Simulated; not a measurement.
# Y3Zn2, HSE06: a self-consistent calculation at fixed positions

Program: an electronic-structure code (development build), plane waves with its own PAW datasets. The cell is a known structure type with other elements put in, at an estimated volume. It was generated, and needn't be a real material.

## Input

Lengths are in Å, energies in eV and positions fractional. Keys for the starting density, mixing and convergence are left out.

```yaml
crystal:
  lattice:
    - [5.190644, 0.0, 0.0]
    - [-2.595322, 4.495231, 0.0]
    - [-2.595322, 1.49841, 5.371387]
  atoms:
    - { symbol: "Y", position: [0.0, 0.0, 0.0] }
    - { symbol: "Y", position: [0.399, 0.601, 0.197] }
    - { symbol: "Y", position: [0.601, 0.399, 0.803] }
    - { symbol: Zn, position: [0.7946, 0.2054, 0.3838] }
    - { symbol: Zn, position: [0.2054, 0.7946, 0.6162] }
kpoints:
  mp_grid: { grid: [3, 3, 2], shift: [0, 0, 0] }
magnetization:
  spin_polarized: false
scf:
  occupations: { method: methfessel_paxton, width: 0.2007 }
hamiltonian:
  pseudopotentials: { kind: paw }
  xc: hse06
basis:
  ecutwfc: 420
```

## Result

The hybrid ran on the mesh above. Its free energy and density were then corrected to a 4×4×4 mesh, by adding the change that a PBE run showed between the two meshes.

- Free energy: -18190.4274 eV per cell, -3638.0855 eV per atom (its zero depends on the PAW datasets)
- Valence electrons: 57
- k-points at the start of the run: 8
- Spin: not polarised

Electrons near each atom are the smooth valence density's integral over a sphere (radii in Å: Y 1.40, Zn 1.40). The spheres may overlap, only waves up to 11 Å⁻¹ are summed, and the values aren't ionic charges.

| Atom | Electrons |
|---|---|
| Y 1 | 8.94 |
| Y 2 | 8.92 |
| Y 3 | 8.92 |
| Zn 4 | 11.04 |
| Zn 5 | 11.04 |

Long-wave Fourier components of the smooth valence density, as its integral over the cell times exp(-iG·r), in electrons:

| h k l | d, Å | Re | Im |
|---|---|---|---|
| 0 0 1 | 5.371 | -1.86 | 0.00 |
| 1 0 0 | 4.330 | 1.09 | 0.00 |
| 1 -1 -1 | 4.330 | 1.10 | 0.00 |
| 0 1 0 | 4.330 | 1.09 | 0.00 |
| 1 0 -1 | 3.926 | -5.69 | 0.00 |
| 1 -1 0 | 3.926 | -5.67 | 0.00 |
| 0 1 1 | 3.926 | -5.69 | 0.00 |
| 0 1 -1 | 3.000 | 4.01 | 0.00 |
| 1 0 1 | 3.000 | 4.01 | 0.00 |
| 1 -1 -2 | 3.000 | 4.01 | 0.00 |
| 0 0 2 | 2.686 | -0.91 | 0.00 |
| 0 1 2 | 2.619 | 28.4 | 0.00 |
| 1 0 -2 | 2.619 | 28.4 | 0.00 |
| 1 -1 1 | 2.619 | 28.5 | 0.00 |

This state isn't known to be the ground state.
